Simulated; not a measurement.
# K2Au2S2, PBE: a self-consistent calculation at fixed positions

Program: an electronic-structure code (development build), plane waves with its own PAW datasets. The cell is strained, with displaced atoms. It was generated, and needn't be a real material.

## Input

Lengths are in Å, energies in eV and positions fractional. Keys for the starting density, mixing and convergence are left out.

```yaml
crystal:
  lattice:
    - [3.168409, 3.765873, 0.086189]
    - [3.222891, -3.809625, -0.091338]
    - [0.005326, -0.147449, -6.376705]
  atoms:
    - { symbol: K, position: [0.370286, 0.617944, 0.740601] }
    - { symbol: K, position: [0.626494, 0.372674, 0.248663] }
    - { symbol: Au, position: [0.001544, 9.4e-05, 0.001564] }
    - { symbol: Au, position: [0.984721, 0.991915, 0.504287] }
    - { symbol: S, position: [0.795394, 0.206811, 0.744885] }
    - { symbol: S, position: [0.206253, 0.800765, 0.248215] }
kpoints:
  mp_grid: { grid: [4, 4, 3], shift: [0.5, 0.0, 0.0] }
magnetization:
  spin_polarized: false
scf:
  occupations: { method: fermi_dirac }
  lower_state_search: "off"
hamiltonian:
  pseudopotentials: { kind: paw }
  xc: pbe
basis:
  ecutwfc: 420
```

## Result

- Free energy: -31182.3880 eV per cell, -5197.0647 eV per atom (its zero depends on the PAW datasets)
- Energy extrapolated to zero smearing: -31182.3879 eV per cell
- Valence electrons: 68
- k-points at the start of the run: 24
- Spin: not polarised

Electrons near each atom are the smooth valence density's integral over a sphere (radii in Å: K 1.40, Au 1.40, S 1.32). The spheres may overlap, only waves up to 11 Å⁻¹ are summed, and the values aren't ionic charges.

| Atom | Electrons |
|---|---|
| K 1 | 7.85 |
| K 2 | 7.85 |
| Au 3 | 18.21 |
| Au 4 | 18.06 |
| S 5 | 5.67 |
| S 6 | 5.67 |

Long-wave Fourier components of the smooth valence density, as the integral over the cell of the density times exp(-iG·r), in electrons:

| h k l | d, Å | Re | Im |
|---|---|---|---|
| 0 0 1 | 6.372 | -0.51 | 0.27 |
| 0 1 0 | 4.917 | 24.1 | 0.43 |
| 1 0 0 | 4.850 | 24.1 | 1.23 |
| 0 1 1 | 3.953 | -1.12 | -1.04 |
| 1 0 -1 | 3.914 | -1.33 | -1.73 |
| 0 1 -1 | 3.835 | 1.65 | -0.68 |
| 1 0 1 | 3.806 | 1.90 | -0.97 |
| 1 -1 0 | 3.784 | 21.4 | 0.39 |
| 1 -1 -1 | 3.322 | 14.3 | -1.51 |
| 1 1 0 | 3.195 | 40.6 | 1.93 |
| 1 -1 1 | 3.189 | -13.6 | -0.74 |
| 0 0 2 | 3.186 | 8.02 | -1.89 |
| 1 1 1 | 2.858 | -0.62 | -1.59 |
| 1 1 -1 | 2.855 | 0.26 | -1.92 |

This state isn't known to be the ground state.
